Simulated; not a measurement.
# O6Ti2Tl2, a composed functional: a self-consistent calculation at fixed positions

Program: an electronic-structure code (development build), plane waves with its own PAW datasets. The cell is a known structure type with other elements put in, at an estimated volume. It was generated, and needn't be a real material.

## Input

Lengths are in Å, energies in eV and positions fractional. Keys for the starting density, mixing and convergence are left out.

```yaml
crystal:
  lattice:
    - [2.772249, 4.801675, 0.0]
    - [-2.772249, 4.801675, 0.0]
    - [-2.772249, 1.600555, 4.674973]
  atoms:
    - { symbol: O, position: [0.665, 0.085, 0.75] }
    - { symbol: O, position: [0.25, 0.915, 0.75] }
    - { symbol: O, position: [0.835, 0.5, 0.75] }
    - { symbol: O, position: [0.75, 0.085, 0.25] }
    - { symbol: O, position: [0.335, 0.915, 0.25] }
    - { symbol: O, position: [0.165, 0.5, 0.25] }
    - { symbol: Ti, position: [0.0, 0.0, 0.0] }
    - { symbol: Ti, position: [0.5, 0.0, 0.5] }
    - { symbol: Tl, position: [0.25, 0.5, 0.75] }
    - { symbol: Tl, position: [0.75, 0.5, 0.25] }
kpoints:
  mp_grid: { grid: [4, 5, 4], shift: [0.0, 0.0, 0.0] }
magnetization:
  spin_polarized: false
scf:
  occupations: { method: fermi_dirac }
  lower_state_search: "off"
hamiltonian:
  pseudopotentials: { kind: paw }
  xc: { exchange: { b88: 0.56, rpbe: 0.44 }, correlation: lda }
basis:
  ecutwfc: 420
```

## Result

- Free energy: -31661.1026 eV per cell, -3166.1103 eV per atom (its zero depends on the PAW datasets)
- Energy extrapolated to zero smearing: -31661.0279 eV per cell
- Valence electrons: 86
- k-points at the start of the run: 42
- Spin: not polarised

Electrons near each atom are the smooth valence density's integral over a sphere (radii in Å: O 0.95, Ti 1.40, Tl 1.40). The spheres may overlap, only waves up to 11 Å⁻¹ are summed, and the values aren't ionic charges.

| Atom | Electrons |
|---|---|
| O 1 | 5.69 |
| O 2 | 5.69 |
| O 3 | 5.69 |
| O 4 | 5.69 |
| O 5 | 5.69 |
| O 6 | 5.69 |
| Ti 7 | 11.37 |
| Ti 8 | 11.37 |
| Tl 9 | 11.24 |
| Tl 10 | 11.24 |

Long-wave Fourier components of the smooth valence density, as its integral over the cell times exp(-iG·r), in electrons:

| h k l | d, Å | Re | Im |
|---|---|---|---|
| 0 1 0 | 3.962 | 7.04 | 0.00 |
| 1 0 -1 | 3.962 | 7.04 | 0.00 |
| 1 1 1 | 3.962 | 7.04 | 0.00 |
| 0 1 2 | 2.832 | 20.4 | 0.00 |
| 1 0 1 | 2.832 | 20.4 | 0.00 |
| 1 1 -1 | 2.832 | 20.4 | 0.00 |
| 1 2 1 | 2.772 | 15.5 | 0.00 |
| 1 -1 -1 | 2.772 | 15.5 | 0.00 |
| 2 1 0 | 2.772 | 15.5 | 0.00 |
| 1 -1 -2 | 2.385 | 14.2 | 0.00 |
| 1 2 2 | 2.385 | -14.2 | 0.00 |
| 1 -1 0 | 2.385 | -14.2 | 0.00 |
| 2 1 1 | 2.385 | 14.2 | 0.00 |
| 2 1 -1 | 2.385 | -14.2 | 0.00 |

This state isn't known to be the ground state.
